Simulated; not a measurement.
# Rb2Br6W, r2SCAN: a self-consistent calculation at fixed positions

Program: an electronic-structure code (development build), plane waves with its own PAW datasets. The cell is strained, with displaced atoms. It was generated, and needn't be a real material.

## Input

Lengths are in Å, energies in eV and positions fractional. Keys for the starting density, mixing and convergence are left out.

```yaml
crystal:
  lattice:
    - [0.419206, 5.344045, 5.065246]
    - [5.445237, 0.274045, 5.210407]
    - [5.522681, 5.56665, 0.196601]
  atoms:
    - { symbol: Rb, position: [0.269045, 0.267383, 0.221659] }
    - { symbol: Rb, position: [0.777472, 0.75722, 0.71556] }
    - { symbol: Br, position: [0.766249, 0.244006, 0.242828] }
    - { symbol: Br, position: [0.228887, 0.766251, 0.236575] }
    - { symbol: Br, position: [0.200399, 0.768334, 0.764306] }
    - { symbol: Br, position: [0.768494, 0.236716, 0.759109] }
    - { symbol: Br, position: [0.228884, 0.240028, 0.768359] }
    - { symbol: Br, position: [0.747599, 0.739377, 0.262617] }
    - { symbol: W, position: [0.978853, 0.020299, 0.027965] }
kpoints:
  mp_grid: { grid: [3, 3, 3], shift: [0.5, 0.5, 0.5] }
magnetization:
  spin_polarized: false
scf:
  occupations: { method: fermi_dirac, width: 0.0378 }
  lower_state_search: "off"
hamiltonian:
  pseudopotentials: { kind: paw }
  xc: r2scan
basis:
  ecutwfc: 500
```

## Result

- Free energy: -33720.0539 eV per cell, -3746.6727 eV per atom (its zero depends on the PAW datasets)
- Energy extrapolated to zero smearing: -33720.0270 eV per cell
- Valence electrons: 74
- k-points at the start of the run: 14
- Spin: not polarised

Electrons near each atom are the smooth valence density's integral over a sphere (radii in Å: Rb 1.40, Br 1.40, W 1.40). The spheres may overlap, only waves up to 11 Å⁻¹ are summed, and the values aren't ionic charges.

| Atom | Electrons |
|---|---|
| Rb 1 | 7.45 |
| Rb 2 | 7.45 |
| Br 3 | 6.26 |
| Br 4 | 6.21 |
| Br 5 | 6.12 |
| Br 6 | 6.14 |
| Br 7 | 6.24 |
| Br 8 | 6.12 |
| W 9 | 12.45 |

Long-wave Fourier components of the smooth valence density, as its integral over the cell times exp(-iG·r), in electrons:

| h k l | d, Å | Re | Im |
|---|---|---|---|
| 1 1 1 | 6.346 | 12.9 | -1.74 |
| 0 0 1 | 6.028 | 12.9 | -1.97 |
| 0 1 0 | 5.936 | 12.8 | -1.31 |
| 1 0 0 | 5.710 | 15.9 | 1.71 |
| 1 0 1 | 5.301 | 8.31 | -0.76 |
| 0 1 1 | 5.248 | 7.96 | -4.57 |
| 1 1 0 | 5.031 | 8.36 | 2.19 |
| 1 1 2 | 3.916 | 11.0 | -2.18 |
| 1 2 1 | 3.757 | 11.0 | -4.68 |
| 2 1 1 | 3.659 | 11.0 | -2.08 |
| 0 1 -1 | 3.639 | 11.0 | -3.57 |
| 1 -1 0 | 3.567 | 11.2 | 0.43 |
| 1 0 -1 | 3.518 | 10.4 | -2.95 |
| 1 2 2 | 3.304 | 6.58 | -3.83 |

This state isn't known to be the ground state.
